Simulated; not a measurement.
# Si2As2Ta2, a composed functional: a self-consistent calculation at fixed positions

Program: an electronic-structure code (development build), plane waves with its own PAW datasets. The cell is strained, with displaced atoms. It was generated, and needn't be a real material.

## Input

Lengths are in Å, energies in eV and positions fractional. Keys for the starting density, mixing and convergence are left out.

```yaml
crystal:
  lattice:
    - [3.551192, -0.019779, -0.00451]
    - [-0.019779, 3.569135, 0.02674]
    - [-0.010127, 0.060045, 7.838896]
  atoms:
    - { symbol: Si, position: [0.969832, 0.961477, 0.017122] }
    - { symbol: Si, position: [0.46805, 0.550849, 0.985561] }
    - { symbol: As, position: [0.481756, 0.968028, 0.611314] }
    - { symbol: As, position: [0.951333, 0.499197, 0.446608] }
    - { symbol: Ta, position: [0.443544, 0.016288, 0.265757] }
    - { symbol: Ta, position: [0.993885, 0.474546, 0.734879] }
kpoints:
  mp_grid: { grid: [5, 5, 3], shift: [0.0, 0.0, 0.5] }
magnetization:
  spin_polarized: false
scf:
  occupations: { method: fermi_dirac }
  lower_state_search: "off"
hamiltonian:
  pseudopotentials: { kind: paw }
  xc: { exchange: rpbe, correlation: lyp }
basis:
  ecutwfc: 420
```

## Result

- Free energy: -30867.2961 eV per cell, -5144.5493 eV per atom (its zero depends on the PAW datasets)
- Energy extrapolated to zero smearing: -30867.2711 eV per cell
- Valence electrons: 64
- k-points at the start of the run: 38
- Spin: not polarised

Electrons near each atom are the smooth valence density's integral over a sphere (radii in Å: Si 1.40, As 1.40, Ta 1.40). The spheres may overlap, only waves up to 11 Å⁻¹ are summed, and the values aren't ionic charges.

| Atom | Electrons |
|---|---|
| Si 1 | 3.77 |
| Si 2 | 3.76 |
| As 3 | 14.44 |
| As 4 | 14.52 |
| Ta 5 | 11.11 |
| Ta 6 | 11.55 |

Long-wave Fourier components of the smooth valence density, as its integral over the cell times exp(-iG·r), in electrons:

| h k l | d, Å | Re | Im |
|---|---|---|---|
| 0 0 1 | 7.838 | -19.5 | 4.35 |
| 0 0 2 | 3.919 | -1.81 | -4.25 |
| 0 1 0 | 3.569 | -0.20 | 1.03 |
| 1 0 0 | 3.551 | 0.12 | -0.39 |
| 0 1 1 | 3.267 | 1.12 | -4.95 |
| 1 0 -1 | 3.237 | -0.66 | -5.35 |
| 1 0 1 | 3.232 | -2.37 | 1.57 |
| 0 1 -1 | 3.229 | 3.03 | 3.61 |
| 0 1 2 | 2.659 | -3.86 | -10.7 |
| 1 0 -2 | 2.635 | 7.19 | -8.48 |
| 1 0 2 | 2.628 | 2.59 | 15.7 |
| 0 1 -2 | 2.619 | -7.37 | 14.8 |
| 0 0 3 | 2.613 | 4.11 | 0.06 |
| 1 -1 0 | 2.531 | -26.2 | -3.27 |

This state isn't known to be the ground state.
